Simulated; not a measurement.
# La2Co4, a composed functional: a self-consistent calculation at fixed positions

Program: an electronic-structure code (development build), plane waves with its own PAW datasets. The cell is a known structure type with other elements put in, at an estimated volume. It was generated, and needn't be a real material.

## Input

Lengths are in Å, energies in eV and positions fractional. Keys for the starting density, mixing and convergence are left out.

```yaml
crystal:
  lattice:
    - [0.0, 3.838275, 3.838275]
    - [3.838275, 0.0, 3.838275]
    - [3.838275, 3.838275, 0.0]
  atoms:
    - { symbol: La, position: [0.0, 0.0, 0.0] }
    - { symbol: La, position: [0.25, 0.25, 0.25] }
    - { symbol: Co, position: [0.625, 0.625, 0.625] }
    - { symbol: Co, position: [0.125, 0.625, 0.625] }
    - { symbol: Co, position: [0.625, 0.625, 0.125] }
    - { symbol: Co, position: [0.625, 0.125, 0.625] }
kpoints:
  mp_grid: { grid: [2, 2, 2], shift: [0, 0, 0] }
magnetization:
  spin_polarized: false
scf:
  occupations: { method: fermi_dirac }
hamiltonian:
  pseudopotentials: { kind: paw }
  xc:
    exchange: pbe
    correlation: pbe
    exx: { coeff: 0.241, omega: 0.159 }
basis:
  ecutwfc: 420
```

## Result

The hybrid ran on the mesh above. Its free energy and density were then corrected to a 4×4×4 mesh, by adding the change that a PBE run showed between the two meshes.

- Free energy: -33001.5520 eV per cell, -5500.2587 eV per atom (its zero depends on the PAW datasets)
- Valence electrons: 90
- k-points at the start of the run: 3
- Spin: not polarised

Electrons near each atom are the smooth valence density's integral over a sphere (radii in Å: La 1.40, Co 1.39). The spheres may overlap, only waves up to 11 Å⁻¹ are summed, and the values aren't ionic charges.

| Atom | Electrons |
|---|---|
| La 1 | 8.25 |
| La 2 | 8.25 |
| Co 3 | 16.55 |
| Co 4 | 16.55 |
| Co 5 | 16.55 |
| Co 6 | 16.55 |

Long-wave Fourier components of the smooth valence density, as its integral over the cell times exp(-iG·r), in electrons:

| h k l | d, Å | Re | Im |
|---|---|---|---|
| 0 0 1 | 4.432 | -14.3 | 14.3 |
| 0 1 0 | 4.432 | -14.3 | 14.3 |
| 1 0 0 | 4.432 | -14.3 | 14.3 |
| 1 1 1 | 4.432 | -14.3 | -14.3 |
| 1 2 1 | 2.714 | 6.46 | 0.00 |
| 2 1 1 | 2.714 | 6.46 | 0.00 |
| 0 1 -1 | 2.714 | 6.46 | 0.00 |
| 1 0 -1 | 2.714 | 6.46 | 0.00 |
| 1 1 2 | 2.714 | 6.46 | 0.00 |
| 1 -1 0 | 2.714 | 6.46 | 0.00 |
| 0 1 2 | 2.315 | 17.5 | 17.5 |
| 0 2 1 | 2.315 | 17.5 | 17.5 |
| 1 0 2 | 2.315 | 17.5 | 17.5 |
| 1 1 -1 | 2.315 | 17.5 | -17.5 |

This state isn't known to be the ground state.
